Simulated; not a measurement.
# BaSc2Li2Si2, a composed functional: a self-consistent calculation at fixed positions

Program: an electronic-structure code (development build), plane waves with its own PAW datasets. The cell is a known structure type with other elements put in, at an estimated volume. It was generated, and needn't be a real material.

## Input

Lengths are in Å, energies in eV and positions fractional. Keys for the starting density, mixing and convergence are left out.

```yaml
crystal:
  lattice:
    - [2.359905, 4.087472, 0.0]
    - [-2.359905, 4.087472, 0.0]
    - [-2.359905, 1.362487, 8.953001]
  atoms:
    - { symbol: Ba, position: [0.0, 0.0, 0.0] }
    - { symbol: Sc, position: [0.86439, 0.27122, 0.59317] }
    - { symbol: Sc, position: [0.13561, 0.72878, 0.40683] }
    - { symbol: Li, position: [0.42941, 0.14118, 0.28823] }
    - { symbol: Li, position: [0.57059, 0.85882, 0.71177] }
    - { symbol: Si, position: [0.7579, 0.4842, 0.2737] }
    - { symbol: Si, position: [0.2421, 0.5158, 0.7263] }
kpoints:
  mp_grid: { grid: [5, 5, 2], shift: [0.0, 0.0, 0.5] }
magnetization:
  spin_polarized: false
scf:
  occupations: { method: cold, width: 0.1157 }
  lower_state_search: "off"
hamiltonian:
  pseudopotentials: { kind: paw }
  xc:
    exchange: { pbe: { weight: 1.0, kappa: 0.545, mu: 0.2612 } }
    correlation: pbe
basis:
  ecutwfc: 420
```

## Result

- Free energy: -11952.9273 eV per cell, -1707.5610 eV per atom (its zero depends on the PAW datasets)
- Energy extrapolated to zero smearing: -11952.9210 eV per cell
- Valence electrons: 46
- k-points at the start of the run: 15
- Spin: not polarised

Electrons near each atom are the smooth valence density's integral over a sphere (radii in Å: Ba 1.40, Sc 1.40, Li 1.40, Si 1.40). The spheres may overlap, only waves up to 11 Å⁻¹ are summed, and the values aren't ionic charges.

| Atom | Electrons |
|---|---|
| Ba 1 | 7.34 |
| Sc 2 | 9.45 |
| Sc 3 | 9.45 |
| Li 4 | 2.75 |
| Li 5 | 2.75 |
| Si 6 | 3.18 |
| Si 7 | 3.18 |

Long-wave Fourier components of the smooth valence density, as its integral over the cell times exp(-iG·r), in electrons:

| h k l | d, Å | Re | Im |
|---|---|---|---|
| 0 0 1 | 8.953 | -10.7 | 0.00 |
| 0 0 2 | 4.476 | 3.57 | 0.00 |
| 0 1 1 | 4.041 | 11.7 | 0.00 |
| 1 1 0 | 4.041 | 11.7 | 0.00 |
| 1 0 0 | 4.041 | 11.7 | 0.00 |
| 0 1 0 | 3.910 | 1.77 | 0.00 |
| 1 1 1 | 3.910 | 1.77 | 0.00 |
| 1 0 -1 | 3.910 | 1.77 | 0.00 |
| 0 1 2 | 3.491 | -6.77 | 0.00 |
| 1 1 -1 | 3.491 | -6.78 | 0.00 |
| 1 0 1 | 3.491 | -6.78 | 0.00 |
| 0 1 -1 | 3.253 | 1.07 | 0.00 |
| 1 1 2 | 3.253 | 1.06 | 0.00 |
| 1 0 -2 | 3.253 | 1.06 | 0.00 |

This state isn't known to be the ground state.
